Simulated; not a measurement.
# S2O8Co2, PBE: a self-consistent calculation at fixed positions

Program: an electronic-structure code (development build), plane waves with its own PAW datasets. The cell is disordered. It was generated, and needn't be a real material.

## Input

Lengths are in Å, energies in eV and positions fractional. Keys for the starting density, mixing and convergence are left out.

```yaml
crystal:
  lattice:
    - [7.540222, 0.856459, -0.839985]
    - [-0.707457, 6.440037, -0.170611]
    - [1.933913, -0.038998, 6.117244]
  atoms:
    - { symbol: S, position: [0.04225, 0.823326, 0.39564] }
    - { symbol: S, position: [0.764284, 0.568922, 0.82226] }
    - { symbol: O, position: [0.200316, 0.407452, 0.415119] }
    - { symbol: O, position: [0.412874, 0.770743, 0.996024] }
    - { symbol: Co, position: [0.591485, 0.723153, 0.38913] }
    - { symbol: Co, position: [0.299524, 0.229958, 0.949027] }
    - { symbol: O, position: [0.866495, 0.352025, 0.375679] }
    - { symbol: O, position: [0.202668, 0.648967, 0.744682] }
    - { symbol: O, position: [0.695673, 0.150455, 0.10481] }
    - { symbol: O, position: [0.976621, 0.913259, 0.970555] }
    - { symbol: O, position: [0.98818, 0.19466, 0.692124] }
    - { symbol: O, position: [0.503701, 0.254357, 0.479884] }
kpoints:
  mp_grid: { grid: [3, 3, 3], shift: [0.0, 0.0, 0.5] }
magnetization:
  spin_polarized: false
scf:
  occupations: { method: fermi_dirac }
  lower_state_search: "off"
hamiltonian:
  pseudopotentials: { kind: paw }
  xc: pbe
basis:
  ecutwfc: 420
```

## Result

- Free energy: -16540.5224 eV per cell, -1378.3769 eV per atom (its zero depends on the PAW datasets)
- Energy extrapolated to zero smearing: -16539.7567 eV per cell
- Valence electrons: 94
- k-points at the start of the run: 14
- Spin: not polarised

Electrons near each atom are the smooth valence density's integral over a sphere (radii in Å: S 1.32, O 0.95, Co 1.39). The spheres may overlap, only waves up to 11 Å⁻¹ are summed, and the values aren't ionic charges.

| Atom | Electrons |
|---|---|
| S 1 | 4.54 |
| S 2 | 4.55 |
| O 3 | 5.06 |
| O 4 | 5.12 |
| Co 5 | 15.41 |
| Co 6 | 15.38 |
| O 7 | 5.05 |
| O 8 | 5.07 |
| O 9 | 5.06 |
| O 10 | 5.06 |
| O 11 | 5.06 |
| O 12 | 5.10 |

Long-wave Fourier components of the smooth valence density, as the integral over the cell of the density times exp(-iG·r), in electrons:

| h k l | d, Å | Re | Im |
|---|---|---|---|
| 1 0 0 | 7.492 | -6.56 | -5.50 |
| 0 1 0 | 6.466 | -3.71 | -3.73 |
| 0 0 1 | 6.282 | 0.10 | -2.55 |
| 1 0 1 | 5.348 | 13.8 | -3.09 |
| 1 1 0 | 4.942 | -7.63 | -5.49 |
| 1 -1 0 | 4.849 | 14.3 | 7.28 |
| 0 1 -1 | 4.664 | 7.32 | -9.47 |
| 1 0 -1 | 4.413 | -12.0 | -23.0 |
| 0 1 1 | 4.363 | 19.8 | -9.68 |
| 1 -1 1 | 4.211 | 10.7 | -8.52 |
| 1 1 1 | 4.037 | -5.31 | 9.13 |
| 1 1 -1 | 3.748 | 2.00 | 6.36 |
| 2 0 0 | 3.746 | -1.70 | -3.08 |
| 1 -1 -1 | 3.550 | -2.04 | -11.4 |

This state isn't known to be the ground state. Spin polarisation was switched off, and a magnetic state may lie much lower.
